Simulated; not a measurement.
# Pt3SiCe, PBE: a self-consistent calculation at fixed positions

Program: an electronic-structure code (development build), plane waves with its own PAW datasets. The cell is a known structure type with other elements put in, then strained and with its atoms displaced. It was generated, and needn't be a real material.

## Input

Lengths are in Å, energies in eV and positions fractional. Keys for the starting density, mixing and convergence are left out.

```yaml
crystal:
  lattice:
    - [4.120439, -0.090962, -0.046987]
    - [-0.090962, 4.26476, -0.010918]
    - [-0.059556, -0.013839, 5.283782]
  atoms:
    - { symbol: Pt, position: [0.494118, 0.484338, 0.115632] }
    - { symbol: Si, position: [0.527078, 0.540451, 0.654999] }
    - { symbol: Pt, position: [0.004338, 0.486213, 0.550317] }
    - { symbol: Pt, position: [0.480624, 0.981797, 0.497852] }
    - { symbol: Ce, position: [0.977342, 0.03158, 0.00854] }
kpoints:
  mp_grid: { grid: [5, 4, 4], shift: [0.0, 0.5, 0.0] }
magnetization:
  spin_polarized: false
scf:
  occupations: { method: fermi_dirac }
  lower_state_search: "off"
hamiltonian:
  pseudopotentials: { kind: paw }
  xc: pbe
basis:
  ecutwfc: 420
```

## Result

- Free energy: -44783.6165 eV per cell, -8956.7233 eV per atom (its zero depends on the PAW datasets)
- Energy extrapolated to zero smearing: -44783.4976 eV per cell
- Valence electrons: 70
- k-points at the start of the run: 40
- Spin: not polarised

Electrons near each atom are the smooth valence density's integral over a sphere (radii in Å: Pt 1.40, Si 1.40, Ce 1.40). The spheres may overlap, only waves up to 11 Å⁻¹ are summed, and the values aren't ionic charges.

| Atom | Electrons |
|---|---|
| Pt 1 | 17.07 |
| Si 2 | 5.20 |
| Pt 3 | 17.37 |
| Pt 4 | 17.24 |
| Ce 5 | 9.31 |

Long-wave Fourier components of the smooth valence density, as its integral over the cell times exp(-iG·r), in electrons:

| h k l | d, Å | Re | Im |
|---|---|---|---|
| 0 0 1 | 5.283 | -11.2 | -3.74 |
| 0 1 0 | 4.262 | -8.90 | -1.85 |
| 1 0 0 | 4.117 | -8.67 | -1.17 |
| 0 1 -1 | 3.326 | -2.67 | -5.15 |
| 0 1 1 | 3.307 | -4.28 | -0.04 |
| 1 0 -1 | 3.284 | -2.05 | -8.21 |
| 1 0 1 | 3.212 | -2.83 | 12.0 |
| 1 -1 0 | 3.027 | -5.48 | 2.16 |
| 1 1 0 | 2.899 | -5.18 | -2.39 |
| 0 0 2 | 2.641 | 21.6 | -16.0 |
| 1 -1 -1 | 2.641 | 29.2 | 8.45 |
| 1 -1 1 | 2.612 | 27.4 | -8.92 |
| 1 1 -1 | 2.563 | 26.2 | 12.1 |
| 1 1 1 | 2.520 | 28.0 | -4.81 |

This state isn't known to be the ground state.
